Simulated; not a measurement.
# Se4Nb2Na2, a composed functional: a self-consistent calculation at fixed positions

Program: an electronic-structure code (development build), plane waves with its own PAW datasets. The cell is strained, with displaced atoms. It was generated, and needn't be a real material.

## Input

Lengths are in Å, energies in eV and positions fractional. Keys for the starting density, mixing and convergence are left out.

```yaml
crystal:
  lattice:
    - [1.778424, 3.090221, -0.000262]
    - [-1.792196, 3.098172, -0.00057]
    - [0.001362, -0.002123, 15.866003]
  atoms:
    - { symbol: Se, position: [0.321293, 0.318829, 0.136509] }
    - { symbol: Se, position: [0.655183, 0.661468, 0.637873] }
    - { symbol: Se, position: [0.349921, 0.323267, 0.362179] }
    - { symbol: Se, position: [0.662952, 0.651232, 0.873205] }
    - { symbol: Nb, position: [0.044927, 0.96331, 0.241789] }
    - { symbol: Nb, position: [0.970458, 0.01638, 0.744031] }
    - { symbol: Na, position: [0.041361, 0.969107, 0.009328] }
    - { symbol: Na, position: [0.041409, 0.984615, 0.50385] }
kpoints:
  mp_grid: { grid: [6, 6, 2], shift: [0.5, 0.0, 0.0] }
magnetization:
  spin_polarized: false
scf:
  occupations: { method: fermi_dirac }
  lower_state_search: "off"
hamiltonian:
  pseudopotentials: { kind: paw }
  xc: { exchange: slater, correlation: pbe }
basis:
  ecutwfc: 420
```

## Result

- Free energy: -33091.2622 eV per cell, -4136.4078 eV per atom (its zero depends on the PAW datasets)
- Energy extrapolated to zero smearing: -33091.2481 eV per cell
- Valence electrons: 108
- k-points at the start of the run: 36
- Spin: not polarised

Electrons near each atom are the smooth valence density's integral over a sphere (radii in Å: Se 1.40, Nb 1.40, Na 1.40). The spheres may overlap, only waves up to 11 Å⁻¹ are summed, and the values aren't ionic charges.

| Atom | Electrons |
|---|---|
| Se 1 | 15.13 |
| Se 2 | 15.10 |
| Se 3 | 14.95 |
| Se 4 | 14.88 |
| Nb 5 | 11.12 |
| Nb 6 | 11.05 |
| Na 7 | 8.34 |
| Na 8 | 8.29 |

Long-wave Fourier components of the smooth valence density, as its integral over the cell times exp(-iG·r), in electrons:

| h k l | d, Å | Re | Im |
|---|---|---|---|
| 0 0 1 | 15.866 | 1.08 | -0.94 |
| 0 0 2 | 7.933 | -13.8 | -3.27 |
| 0 0 3 | 5.289 | 1.42 | 1.16 |
| 0 0 4 | 3.966 | -17.5 | 3.73 |
| 0 0 5 | 3.173 | -3.50 | 0.82 |
| 0 1 0 | 3.099 | 5.04 | 1.24 |
| 1 1 0 | 3.094 | 6.09 | -3.27 |
| 1 0 0 | 3.087 | 3.16 | -4.46 |
| 0 1 -1 | 3.041 | 25.5 | 2.63 |
| 0 1 1 | 3.041 | -26.6 | -1.10 |
| 1 1 -1 | 3.037 | -28.8 | -3.09 |
| 1 1 1 | 3.037 | 26.3 | 1.76 |
| 1 0 1 | 3.030 | -29.7 | -0.59 |
| 1 0 -1 | 3.030 | 32.0 | 0.12 |

This state isn't known to be the ground state.
